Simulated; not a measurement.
# O3Cu2Rb2, r2SCAN with spin-orbit coupling: a self-consistent calculation at fixed positions

Program: an electronic-structure code (development build), plane waves with its own PAW datasets. The cell is a known structure type with other elements put in, at an estimated volume. It was generated, and needn't be a real material.

## Input

Lengths are in Å, energies in eV and positions fractional. Keys for the starting density, mixing and convergence are left out.

```yaml
crystal:
  lattice:
    - [2.873213, 4.97655, 0.0]
    - [-2.873213, 4.97655, 0.0]
    - [0.0, -3.317697, 4.752811]
  atoms:
    - { symbol: O, position: [0.0, 0.0, 0.5] }
    - { symbol: O, position: [0.5, 0.0, 0.5] }
    - { symbol: O, position: [0.0, 0.5, 0.5] }
    - { symbol: Cu, position: [0.2351, 0.2351, 0.7053], spin: 1, spin_axis: [0.0, -0.57239, 0.81998] }
    - { symbol: Cu, position: [0.7649, 0.7649, 0.2947], spin: 1, spin_axis: [0.0, -0.57239, 0.81998] }
    - { symbol: Rb, position: [0.0, 0.0, 0.0] }
    - { symbol: Rb, position: [0.5, 0.5, 0.5] }
kpoints:
  mp_grid: { grid: [4, 4, 4], shift: [0.0, 0.0, 0.0] }
magnetization:
  noncollinear: true
  spin_orbit: true
scf:
  occupations: { method: fermi_dirac }
hamiltonian:
  pseudopotentials: { kind: paw_fr }
  xc: r2scan
basis:
  ecutwfc: 500
```

## Result

- Free energy: -21509.0924 eV per cell, -3072.7275 eV per atom (its zero depends on the PAW datasets)
- Energy extrapolated to zero smearing: -21509.0400 eV per cell
- Valence electrons: 74
- k-points at the start of the run: 24
- Spin: spinor wavefunctions, with every site's spin moment under 0.01 μB

Electrons near each atom are the smooth valence density's integral over a sphere (radii in Å: O 0.95, Cu 1.40, Rb 1.40). The spheres may overlap, only waves up to 11 Å⁻¹ are summed, and the values aren't ionic charges.

| Atom | Electrons |
|---|---|
| O 1 | 5.58 |
| O 2 | 5.58 |
| O 3 | 5.58 |
| Cu 4 | 18.82 |
| Cu 5 | 18.82 |
| Rb 6 | 7.52 |
| Rb 7 | 7.52 |

Long-wave Fourier components of the smooth valence density, as its integral over the cell times exp(-iG·r), in electrons:

| h k l | d, Å | Re | Im |
|---|---|---|---|
| 0 0 1 | 4.753 | -26.0 | 0.00 |
| 0 1 0 | 4.699 | 8.69 | 0.00 |
| 1 0 0 | 4.699 | 8.69 | 0.00 |
| 1 1 -1 | 4.699 | 8.69 | 0.00 |
| 1 1 0 | 4.081 | -25.4 | 0.00 |
| 0 1 -1 | 4.081 | -25.4 | 0.00 |
| 1 0 -1 | 4.081 | -25.4 | 0.00 |
| 0 1 1 | 2.898 | 30.1 | 0.00 |
| 1 0 1 | 2.898 | 30.1 | 0.00 |
| 1 1 -2 | 2.898 | 30.1 | 0.00 |
| 1 -1 0 | 2.873 | 31.8 | 0.00 |
| 1 2 -1 | 2.873 | 31.8 | 0.00 |
| 2 1 -1 | 2.873 | 31.8 | 0.00 |
| 1 1 1 | 2.474 | 15.5 | 0.00 |

This state isn't known to be the ground state.
